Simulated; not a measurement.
# Ca3Ga4Ni4, a composed functional: a self-consistent calculation at fixed positions

Program: an electronic-structure code (development build), plane waves with its own PAW datasets. The cell is a known structure type with other elements put in, at an estimated volume. It was generated, and needn't be a real material.

## Input

Lengths are in Å, energies in eV and positions fractional. Keys for the starting density, mixing and convergence are left out.

```yaml
crystal:
  lattice:
    - [-3.589752, 3.589752, 3.589752]
    - [3.589752, -3.589752, 3.589752]
    - [3.589752, 3.589752, -3.589752]
  atoms:
    - { symbol: Ca, position: [0.0, 0.5, 0.5] }
    - { symbol: Ca, position: [0.5, 0.0, 0.5] }
    - { symbol: Ca, position: [0.5, 0.5, 0.0] }
    - { symbol: Ga, position: [0.58, 0.58, 0.58] }
    - { symbol: Ga, position: [0.42, 0.0, 0.0] }
    - { symbol: Ga, position: [0.0, 0.0, 0.42] }
    - { symbol: Ga, position: [0.0, 0.42, 0.0] }
    - { symbol: Ni, position: [0.24, 0.24, 0.24] }
    - { symbol: Ni, position: [0.76, 0.0, 0.0] }
    - { symbol: Ni, position: [0.0, 0.0, 0.76] }
    - { symbol: Ni, position: [0.0, 0.76, 0.0] }
kpoints:
  mp_grid: { grid: [4, 4, 4], shift: [0.5, 0.5, 0.5] }
magnetization:
  spin_polarized: false
scf:
  occupations: { method: fermi_dirac }
  lower_state_search: "off"
hamiltonian:
  pseudopotentials: { kind: paw }
  xc: { exchange: r2scan, correlation: pbesol }
basis:
  ecutwfc: 500
```

## Result

- Free energy: -44060.2116 eV per cell, -4005.4738 eV per atom (its zero depends on the PAW datasets)
- Energy extrapolated to zero smearing: -44060.1402 eV per cell
- Valence electrons: 154
- k-points at the start of the run: 6
- Spin: not polarised

Electrons near each atom are the smooth valence density's integral over a sphere (radii in Å: Ca 1.40, Ga 1.40, Ni 1.38). The spheres may overlap, only waves up to 11 Å⁻¹ are summed, and the values aren't ionic charges.

| Atom | Electrons |
|---|---|
| Ca 1 | 8.47 |
| Ca 2 | 8.47 |
| Ca 3 | 8.47 |
| Ga 4 | 12.40 |
| Ga 5 | 12.40 |
| Ga 6 | 12.40 |
| Ga 7 | 12.40 |
| Ni 8 | 18.05 |
| Ni 9 | 18.05 |
| Ni 10 | 18.05 |
| Ni 11 | 18.05 |

Long-wave Fourier components of the smooth valence density, as its integral over the cell times exp(-iG·r), in electrons:

| h k l | d, Å | Re | Im |
|---|---|---|---|
| 0 0 1 | 5.077 | 29.5 | 0.00 |
| 0 1 0 | 5.077 | 29.5 | 0.00 |
| 0 1 -1 | 5.077 | 29.5 | 0.00 |
| 1 0 0 | 5.077 | 29.5 | 0.00 |
| 1 0 -1 | 5.077 | 29.5 | 0.00 |
| 1 -1 0 | 5.077 | 29.5 | 0.00 |
| 1 1 -1 | 3.590 | -12.2 | 0.00 |
| 1 -1 1 | 3.590 | -12.2 | 0.00 |
| 1 -1 -1 | 3.590 | -12.2 | 0.00 |
| 0 1 1 | 2.931 | -5.78 | 9.14 |
| 0 1 -2 | 2.931 | -5.78 | 9.14 |
| 0 2 -1 | 2.931 | -5.78 | -9.14 |
| 1 0 1 | 2.931 | -5.78 | 9.14 |
| 1 0 -2 | 2.931 | -5.78 | 9.14 |

This state isn't known to be the ground state.
